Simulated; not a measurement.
# SrNiO3, ωPBEh: a self-consistent calculation at fixed positions

Program: an electronic-structure code (development build), plane waves with its own PAW datasets. The cell is a known structure type with other elements put in, at an estimated volume. It was generated, and needn't be a real material.

## Input

Lengths are in Å, energies in eV and positions fractional. Keys for the starting density, mixing and convergence are left out.

```yaml
crystal:
  lattice:
    - [3.929046, 0.0, 0.0]
    - [0.0, 3.929046, 0.0]
    - [0.0, 0.0, 3.929046]
  atoms:
    - { symbol: Sr, position: [0.0, 0.0, 0.0] }
    - { symbol: Ni, position: [0.5, 0.5, 0.5], spin: 2.0 }
    - { symbol: O, position: [0.5, 0.5, 0.0] }
    - { symbol: O, position: [0.0, 0.5, 0.5] }
    - { symbol: O, position: [0.5, 0.0, 0.5] }
kpoints:
  mp_grid: { grid: [5, 5, 5], shift: [0, 0, 0] }
magnetization:
  spin_polarized: true
scf:
  occupations: { method: fermi_dirac }
hamiltonian:
  pseudopotentials: { kind: paw }
  xc: wpbeh
basis:
  ecutwfc: 420
```

## Result

- Free energy: -11086.4928 eV per cell, -2217.2986 eV per atom (its zero depends on the PAW datasets)
- Energy extrapolated to zero smearing: -11086.4674 eV per cell
- Valence electrons: 46
- k-points at the start of the run: 10
- Spin: collinear
- Total spin moment of the cell: about 0.0 μB

Electrons near each atom are the smooth valence density's integral over a sphere (radii in Å: Sr 1.40, Ni 1.38, O 0.95). The spheres may overlap, only waves up to 11 Å⁻¹ are summed, and the values aren't ionic charges. The spin moments are the program's own, from other spheres that don't overlap.

| Atom | Electrons | Spin moment, μB |
|---|---|---|
| Sr 1 | 7.98 | 0.01 |
| Ni 2 | 18.10 | 1.18 |
| O 3 | 5.59 | -0.40 |
| O 4 | 5.59 | -0.40 |
| O 5 | 5.59 | -0.40 |

Long-wave Fourier components of the smooth valence density, as its integral over the cell times exp(-iG·r), in electrons:

| h k l | d, Å | Re | Im |
|---|---|---|---|
| 0 0 1 | 3.929 | -13.8 | 0.00 |
| 0 1 0 | 3.929 | -13.8 | 0.00 |
| 1 0 0 | 3.929 | -13.8 | 0.00 |
| 0 1 1 | 2.778 | 12.8 | 0.00 |
| 0 1 -1 | 2.778 | 12.8 | 0.00 |
| 1 0 1 | 2.778 | 12.8 | 0.00 |
| 1 0 -1 | 2.778 | 12.8 | 0.00 |
| 1 1 0 | 2.778 | 12.8 | 0.00 |
| 1 -1 0 | 2.778 | 12.8 | 0.00 |
| 1 1 1 | 2.268 | 2.12 | 0.00 |
| 1 1 -1 | 2.268 | 2.12 | 0.00 |
| 1 -1 1 | 2.268 | 2.12 | 0.00 |
| 1 -1 -1 | 2.268 | 2.12 | 0.00 |
| 0 0 2 | 1.964 | 21.2 | 0.00 |

This state isn't known to be the ground state.
